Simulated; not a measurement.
# O7SrAl2B2, r2SCAN: a self-consistent calculation at fixed positions

Program: an electronic-structure code (development build), plane waves with its own PAW datasets. The cell is strained, with displaced atoms. It was generated, and needn't be a real material.

## Input

Lengths are in Å, energies in eV and positions fractional. Keys for the starting density, mixing and convergence are left out.

```yaml
crystal:
  lattice:
    - [2.395832, 4.147377, 0.001753]
    - [-2.401335, 4.150554, -0.003581]
    - [0.010512, -2.767691, 7.797625]
  atoms:
    - { symbol: O, position: [0.515382, 0.487055, 0.505117] }
    - { symbol: O, position: [0.311927, 0.962716, 0.795441] }
    - { symbol: O, position: [0.512143, 0.313534, 0.792208] }
    - { symbol: O, position: [0.964018, 0.493341, 0.787762] }
    - { symbol: O, position: [0.506711, 0.037993, 0.203603] }
    - { symbol: O, position: [0.040868, 0.683821, 0.201925] }
    - { symbol: O, position: [0.686001, 0.479074, 0.214968] }
    - { symbol: Sr, position: [0.983429, 0.997764, 0.998054] }
    - { symbol: Al, position: [0.577017, 0.561728, 0.704512] }
    - { symbol: Al, position: [0.399996, 0.437585, 0.288142] }
    - { symbol: B, position: [0.730236, 0.746003, 0.211137] }
    - { symbol: B, position: [0.26448, 0.261661, 0.799076] }
kpoints:
  mp_grid: { grid: [5, 5, 3], shift: [0.0, 0.0, 0.5] }
magnetization:
  spin_polarized: false
scf:
  occupations: { method: fermi_dirac }
  lower_state_search: "off"
hamiltonian:
  pseudopotentials: { kind: paw }
  xc: r2scan
basis:
  ecutwfc: 500
```

## Result

- Free energy: -8946.1622 eV per cell, -745.5135 eV per atom (its zero depends on the PAW datasets)
- Energy extrapolated to zero smearing: -8946.1622 eV per cell
- Valence electrons: 64
- k-points at the start of the run: 38
- Spin: not polarised

Electrons near each atom are the smooth valence density's integral over a sphere (radii in Å: O 0.95, Sr 1.40, Al 1.40, B 1.15). The spheres may overlap, only waves up to 11 Å⁻¹ are summed, and the values aren't ionic charges.

| Atom | Electrons |
|---|---|
| O 1 | 5.97 |
| O 2 | 6.04 |
| O 3 | 6.03 |
| O 4 | 6.10 |
| O 5 | 6.11 |
| O 6 | 6.07 |
| O 7 | 5.96 |
| Sr 8 | 8.07 |
| Al 9 | 5.54 |
| Al 10 | 5.34 |
| B 11 | 5.63 |
| B 12 | 6.02 |

Long-wave Fourier components of the smooth valence density, as its integral over the cell times exp(-iG·r), in electrons:

| h k l | d, Å | Re | Im |
|---|---|---|---|
| 0 0 1 | 7.797 | 12.0 | 0.32 |
| 0 1 0 | 4.090 | -5.65 | -1.35 |
| 1 0 0 | 4.088 | -5.62 | 1.50 |
| 1 1 -1 | 4.085 | -7.17 | 1.28 |
| 0 1 -1 | 3.918 | 2.42 | 0.47 |
| 1 1 0 | 3.910 | 2.76 | 0.92 |
| 1 0 -1 | 3.910 | 1.70 | -0.33 |
| 0 0 2 | 3.898 | -19.8 | -0.32 |
| 1 0 1 | 3.388 | 17.6 | -0.17 |
| 1 1 -2 | 3.385 | 15.1 | 0.50 |
| 0 1 1 | 3.384 | 18.1 | 0.24 |
| 0 1 -2 | 3.110 | 0.17 | 0.17 |
| 1 1 1 | 3.103 | 1.29 | 0.97 |
| 1 0 -2 | 3.102 | -0.16 | 0.26 |

This state isn't known to be the ground state.
